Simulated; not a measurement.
# Mn2Si2Np, r2SCAN with spin-orbit coupling: a self-consistent calculation at fixed positions

Program: an electronic-structure code (development build), plane waves with its own PAW datasets. The cell matches entry 1538024 of the Crystallography Open Database, at 1.012 times its volume per atom.

## Input

Lengths are in Å, energies in eV and positions fractional. Keys for the starting density, mixing and convergence are left out.

```yaml
crystal:
  lattice:
    - [0.0, 3.911152, 0.0]
    - [3.911152, 0.0, 0.0]
    - [1.955576, 1.955576, -4.788776]
  atoms:
    - { symbol: Mn, position: [0.75, 0.25, 0.5], spin: 4.5, spin_axis: [0.35363, 0.35363, -0.86596] }
    - { symbol: Mn, position: [0.25, 0.75, 0.5], spin: -4.5, spin_axis: [0.35363, 0.35363, -0.86596] }
    - { symbol: Si, position: [0.375, 0.375, 0.25] }
    - { symbol: Si, position: [0.625, 0.625, 0.75] }
    - { symbol: Np, position: [0.0, 0.0, 0.0], spin: 3, spin_axis: [0.35363, 0.35363, -0.86596] }
kpoints:
  mp_grid: { grid: [5, 5, 4], shift: [0.5, 0.5, 0.5] }
magnetization:
  noncollinear: true
  spin_orbit: true
scf:
  occupations: { method: fermi_dirac }
hamiltonian:
  pseudopotentials: { kind: paw_fr }
  xc: r2scan
basis:
  ecutwfc: 500
```

## Result

- Free energy: -23628.9559 eV per cell, -4725.7912 eV per atom (its zero depends on the PAW datasets)
- Energy extrapolated to zero smearing: -23628.8792 eV per cell
- Valence electrons: 53
- k-points at the start of the run: 60
- Spin: spinor wavefunctions
- Total spin moment of the cell: about (1.3, 1.3, -3.1) μB

Electrons near each atom are the smooth valence density's integral over a sphere (radii in Å: Mn 1.40, Si 1.40, Np 1.40). The spheres may overlap, only waves up to 11 Å⁻¹ are summed, and the values aren't ionic charges. The spin moments are the program's own, under a smooth weight round each atom that overlaps its neighbours', so an atom can show some of a neighbour's spin and they needn't add up to the total.

| Atom | Electrons | Spin moment (x, y, z), μB |
|---|---|---|
| Mn 1 | 15.11 | 0.86, 0.86, -2.10 |
| Mn 2 | 15.13 | -0.83, -0.83, 2.04 |
| Si 3 | 4.15 | 0.00, 0.00, 0.01 |
| Si 4 | 4.15 | 0.00, 0.00, 0.01 |
| Np 5 | 12.11 | 0.99, 0.99, -2.43 |

Long-wave Fourier components of the smooth valence density, as the integral over the cell of the density times exp(-iG·r), in electrons:

| h k l | d, Å | Re | Im |
|---|---|---|---|
| 0 0 1 | 4.789 | -15.2 | 0.00 |
| 0 1 0 | 3.621 | 5.80 | 0.02 |
| 0 1 1 | 3.621 | 5.80 | -0.02 |
| 1 0 0 | 3.621 | 5.80 | -0.02 |
| 1 0 1 | 3.621 | 5.80 | 0.02 |
| 1 1 1 | 2.766 | -12.4 | 0.00 |
| 1 -1 0 | 2.766 | -12.4 | 0.00 |
| 0 1 2 | 2.473 | 5.47 | 0.00 |
| 0 1 -1 | 2.473 | 5.47 | 0.00 |
| 1 0 2 | 2.473 | 5.47 | 0.00 |
| 1 0 -1 | 2.473 | 5.47 | 0.00 |
| 1 1 0 | 2.395 | 22.0 | 0.00 |
| 1 1 2 | 2.395 | 22.0 | 0.00 |
| 1 -1 1 | 2.395 | 22.0 | 0.00 |

A later search on this cell and these settings reached a lower state, so the state above isn't the ground state. An open f shell has many self-consistent states, and a run often ends in a higher one.
